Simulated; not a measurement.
# C2H6, r2SCAN: a self-consistent calculation at fixed positions

Program: an electronic-structure code (development build), plane waves with its own PAW datasets. The system is an isolated atom, molecule or cluster in a periodic box.

## Input

Lengths are in Å, energies in eV and positions fractional. Keys for the starting density, mixing and convergence are left out.

```yaml
crystal:
  lattice:
    - [13.386487, 0.0, 0.0]
    - [0.0, 13.020474, 0.0]
    - [0.0, 0.0, 12.537319]
  atoms:
    - { symbol: C, position: [0.554732371, 0.483559538, 0.486712621] }
    - { symbol: C, position: [0.45155388, 0.514867026, 0.520824842] }
    - { symbol: H, position: [0.588854324, 0.544992857, 0.442605122] }
    - { symbol: H, position: [0.596209167, 0.461782456, 0.554872101] }
    - { symbol: H, position: [0.553584708, 0.415141611, 0.431140082] }
    - { symbol: H, position: [0.452638718, 0.584858389, 0.557107286] }
    - { symbol: H, position: [0.403790833, 0.513979058, 0.449930096] }
    - { symbol: H, position: [0.424571081, 0.455437423, 0.568859918] }
kpoints:
  mp_grid: { grid: [1, 1, 1], shift: [0.0, 0.0, 0.0] }
magnetization:
  spin_polarized: false
scf:
  occupations: { method: gaussian, width: 0.0541 }
  lower_state_search: "off"
hamiltonian:
  pseudopotentials: { kind: paw }
  xc: r2scan
basis:
  ecutwfc: 500
```

## Result

- Free energy: -600.3918 eV per cell, -75.0490 eV per atom (its zero depends on the PAW datasets)
- Energy extrapolated to zero smearing: -600.3918 eV per cell
- Valence electrons: 14
- k-points at the start of the run: 1
- Spin: not polarised

Electrons near each atom are the smooth valence density's integral over a sphere (radii in Å: C 1.06, H 0.66). The spheres may overlap, only waves up to 11 Å⁻¹ are summed, and the values aren't ionic charges.

| Atom | Electrons |
|---|---|
| C 1 | 4.68 |
| C 2 | 4.80 |
| H 3 | 0.91 |
| H 4 | 0.93 |
| H 5 | 0.84 |
| H 6 | 0.98 |
| H 7 | 0.88 |
| H 8 | 0.95 |

Long-wave Fourier components of the smooth valence density, as its integral over the cell times exp(-iG·r), in electrons:

| h k l | d, Å | Re | Im |
|---|---|---|---|
| 1 0 0 | 13.386 | -12.5 | 0.26 |
| 0 1 0 | 13.021 | -13.2 | -0.18 |
| 0 0 1 | 12.537 | -13.2 | 0.20 |
| 1 1 0 | 9.334 | 12.3 | -0.07 |
| 1 -1 0 | 9.334 | 11.4 | -0.38 |
| 1 0 1 | 9.151 | 12.3 | -0.45 |
| 1 0 -1 | 9.151 | 11.3 | -0.04 |
| 0 1 1 | 9.031 | 12.3 | -0.05 |
| 0 1 -1 | 9.031 | 12.6 | 0.35 |
| 1 1 1 | 7.487 | -11.9 | 0.30 |
| 1 1 -1 | 7.487 | -11.3 | -0.12 |
| 1 -1 1 | 7.487 | -11.4 | 0.53 |
| 1 -1 -1 | 7.487 | -10.1 | 0.15 |
| 2 0 0 | 6.693 | 8.77 | -0.36 |

This state isn't known to be the ground state.
